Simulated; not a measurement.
# Au3Fe3Te6, a composed functional: a self-consistent calculation at fixed positions

Program: an electronic-structure code (development build), plane waves with its own PAW datasets. The cell is a known structure type with other elements put in, at an estimated volume. It was generated, and needn't be a real material.

## Input

Lengths are in Å, energies in eV and positions fractional. Keys for the starting density, mixing and convergence are left out.

```yaml
crystal:
  lattice:
    - [3.75227994, 6.49913632, 0.0]
    - [-3.75227994, 6.49913632, 0.0]
    - [0.0, 0.0, 5.61854471]
  atoms:
    - { symbol: Au, position: [0.0, 0.0, 0.0] }
    - { symbol: Fe, position: [0.5, 0.5, 0.5] }
    - { symbol: Fe, position: [0.0, 0.5, 0.5] }
    - { symbol: Fe, position: [0.5, 0.0, 0.5] }
    - { symbol: Te, position: [0.1667, 0.6666, 0.75] }
    - { symbol: Te, position: [0.1667, 0.1667, 0.75] }
    - { symbol: Te, position: [0.6666, 0.1667, 0.75] }
    - { symbol: Te, position: [0.8333, 0.3334, 0.25] }
    - { symbol: Te, position: [0.3334, 0.8333, 0.25] }
    - { symbol: Te, position: [0.8333, 0.8333, 0.25] }
    - { symbol: Au, position: [0.3333, 0.3334, 0.25] }
    - { symbol: Au, position: [0.6667, 0.6666, 0.75] }
kpoints:
  mp_grid: { grid: [3, 3, 3], shift: [0.0, 0.0, 0.0] }
magnetization:
  spin_polarized: false
scf:
  occupations: { method: fermi_dirac }
  lower_state_search: "off"
hamiltonian:
  pseudopotentials: { kind: paw }
  xc: { exchange: { rpbe: 0.73, rpw86: 0.27 }, correlation: pbe }
basis:
  ecutwfc: 420
```

## Result

- Free energy: -95012.7394 eV per cell, -7917.7283 eV per atom (its zero depends on the PAW datasets)
- Energy extrapolated to zero smearing: -95012.4789 eV per cell
- Valence electrons: 201
- k-points at the start of the run: 10
- Spin: not polarised

Electrons near each atom are the smooth valence density's integral over a sphere (radii in Å: Au 1.40, Fe 1.40, Te 1.40). The spheres may overlap, only waves up to 11 Å⁻¹ are summed, and the values aren't ionic charges.

| Atom | Electrons |
|---|---|
| Au 1 | 18.34 |
| Fe 2 | 15.78 |
| Fe 3 | 15.78 |
| Fe 4 | 15.78 |
| Te 5 | 14.16 |
| Te 6 | 14.16 |
| Te 7 | 14.16 |
| Te 8 | 14.16 |
| Te 9 | 14.16 |
| Te 10 | 14.16 |
| Au 11 | 17.77 |
| Au 12 | 17.77 |

Long-wave Fourier components of the smooth valence density, as its integral over the cell times exp(-iG·r), in electrons:

| h k l | d, Å | Re | Im |
|---|---|---|---|
| 0 1 0 | 6.499 | -0.99 | 0.00 |
| 1 1 0 | 6.499 | -0.97 | 0.00 |
| 1 0 0 | 6.499 | -0.97 | 0.00 |
| 0 0 1 | 5.619 | -26.8 | 0.00 |
| 0 1 1 | 4.250 | 23.1 | 0.00 |
| 0 1 -1 | 4.250 | 32.9 | 0.00 |
| 1 0 1 | 4.250 | 23.0 | 0.00 |
| 1 0 -1 | 4.250 | 32.9 | 0.00 |
| 1 1 1 | 4.250 | 32.9 | 0.00 |
| 1 1 -1 | 4.250 | 23.0 | 0.00 |
| 1 2 0 | 3.752 | 6.34 | 0.00 |
| 1 -1 0 | 3.752 | 6.34 | 0.00 |
| 2 1 0 | 3.752 | 6.34 | 0.00 |
| 0 2 0 | 3.250 | 5.93 | 0.00 |

This state isn't known to be the ground state.
